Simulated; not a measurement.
# P2Zn2K2, r2SCAN: a self-consistent calculation at fixed positions

Program: an electronic-structure code (development build), plane waves with its own PAW datasets. The cell matches entry 7221374 of the Crystallography Open Database, at 1.023 times its volume per atom.

## Input

Lengths are in Å, energies in eV and positions fractional. Keys for the starting density, mixing and convergence are left out.

```yaml
crystal:
  lattice:
    - [2.060348, 3.568623, 0.0]
    - [-2.060348, 3.568623, 0.0]
    - [0.0, 0.0, 10.216102]
  atoms:
    - { symbol: P, position: [0.3333, 0.3334, 0.25] }
    - { symbol: P, position: [0.6666, 0.6667, 0.75] }
    - { symbol: Zn, position: [0.3333, 0.3334, 0.75] }
    - { symbol: Zn, position: [0.6666, 0.6667, 0.25] }
    - { symbol: K, position: [0.0, 0.0, 0.0] }
    - { symbol: K, position: [0.0, 0.0, 0.5] }
kpoints:
  mp_grid: { grid: [5, 5, 2], shift: [0.0, 0.0, 0.5] }
magnetization:
  spin_polarized: false
scf:
  occupations: { method: fermi_dirac }
  lower_state_search: "off"
hamiltonian:
  pseudopotentials: { kind: paw }
  xc: r2scan
basis:
  ecutwfc: 500
```

## Result

- Free energy: -11258.1062 eV per cell, -1876.3510 eV per atom (its zero depends on the PAW datasets)
- Energy extrapolated to zero smearing: -11258.1061 eV per cell
- Valence electrons: 52
- k-points at the start of the run: 9
- Spin: not polarised

Electrons near each atom are the smooth valence density's integral over a sphere (radii in Å: P 1.39, Zn 1.40, K 1.40). The spheres may overlap, only waves up to 11 Å⁻¹ are summed, and the values aren't ionic charges.

| Atom | Electrons |
|---|---|
| P 1 | 4.54 |
| P 2 | 4.54 |
| Zn 3 | 11.37 |
| Zn 4 | 11.37 |
| K 5 | 7.84 |
| K 6 | 7.84 |

Long-wave Fourier components of the smooth valence density, as its integral over the cell times exp(-iG·r), in electrons:

| h k l | d, Å | Re | Im |
|---|---|---|---|
| 0 0 2 | 5.108 | -14.2 | 0.00 |
| 0 1 0 | 3.569 | -0.11 | 0.00 |
| 1 0 0 | 3.569 | -0.11 | 0.00 |
| 1 1 0 | 3.569 | -0.10 | 0.00 |
| 0 1 1 | 3.369 | 11.4 | 0.00 |
| 0 1 -1 | 3.369 | -11.4 | 0.00 |
| 1 0 1 | 3.369 | 11.4 | 0.00 |
| 1 0 -1 | 3.369 | -11.4 | 0.00 |
| 1 1 1 | 3.369 | -11.4 | 0.00 |
| 1 1 -1 | 3.369 | 11.4 | 0.00 |
| 0 1 2 | 2.925 | 19.9 | 0.00 |
| 0 1 -2 | 2.925 | 19.9 | 0.00 |
| 1 0 2 | 2.925 | 19.9 | 0.00 |
| 1 0 -2 | 2.925 | 19.9 | 0.00 |

This state isn't known to be the ground state.
